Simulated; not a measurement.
# KRh2P2, a composed functional: a self-consistent calculation at fixed positions

Program: an electronic-structure code (development build), plane waves with its own PAW datasets. The cell is strained, with displaced atoms. It was generated, and needn't be a real material.

## Input

Lengths are in Å, energies in eV and positions fractional. Keys for the starting density, mixing and convergence are left out.

```yaml
crystal:
  lattice:
    - [-0.037302, 3.982783, 0.011634]
    - [3.863682, -0.037302, 0.000509]
    - [1.912339, 1.953292, -6.604153]
  atoms:
    - { symbol: K, position: [0.01515, 0.989677, 0.02038] }
    - { symbol: Rh, position: [0.738453, 0.234937, 0.515679] }
    - { symbol: Rh, position: [0.239151, 0.782831, 0.480816] }
    - { symbol: P, position: [0.390394, 0.321376, 0.287968] }
    - { symbol: P, position: [0.556225, 0.605354, 0.730676] }
kpoints:
  mp_grid: { grid: [5, 5, 3], shift: [0.0, 0.0, 0.0] }
magnetization:
  spin_polarized: false
scf:
  occupations: { method: tetrahedron }
  lower_state_search: "off"
hamiltonian:
  pseudopotentials: { kind: paw }
  xc: { exchange: r2scan, correlation: pbe }
basis:
  ecutwfc: 500
```

## Result

- Free energy: -15893.1674 eV per cell, -3178.6335 eV per atom (its zero depends on the PAW datasets)
- Valence electrons: 53
- k-points at the start of the run: 38
- Spin: not polarised

Electrons near each atom are the smooth valence density's integral over a sphere (radii in Å: K 1.40, Rh 1.40, P 1.39). The spheres may overlap, only waves up to 11 Å⁻¹ are summed, and the values aren't ionic charges.

| Atom | Electrons |
|---|---|
| K 1 | 7.87 |
| Rh 2 | 16.38 |
| Rh 3 | 16.50 |
| P 4 | 4.92 |
| P 5 | 4.58 |

Long-wave Fourier components of the smooth valence density, as its integral over the cell times exp(-iG·r), in electrons:

| h k l | d, Å | Re | Im |
|---|---|---|---|
| 0 0 1 | 6.610 | -24.3 | -1.23 |
| 1 0 0 | 3.819 | 1.37 | -1.37 |
| 1 0 1 | 3.807 | 1.44 | -1.75 |
| 0 1 0 | 3.708 | 6.55 | -0.55 |
| 0 1 1 | 3.708 | 1.60 | -0.90 |
| 0 0 2 | 3.305 | 23.7 | -0.39 |
| 1 0 -1 | 2.963 | 9.44 | 0.77 |
| 1 0 2 | 2.946 | 12.4 | -1.12 |
| 0 1 -1 | 2.905 | 2.06 | 2.10 |
| 0 1 2 | 2.905 | 6.07 | -0.57 |
| 1 -1 0 | 2.800 | -12.3 | -3.48 |
| 1 1 1 | 2.747 | -12.6 | -0.29 |
| 1 -1 -1 | 2.582 | 23.2 | 2.04 |
| 1 -1 1 | 2.574 | 20.7 | 1.42 |

This state isn't known to be the ground state.
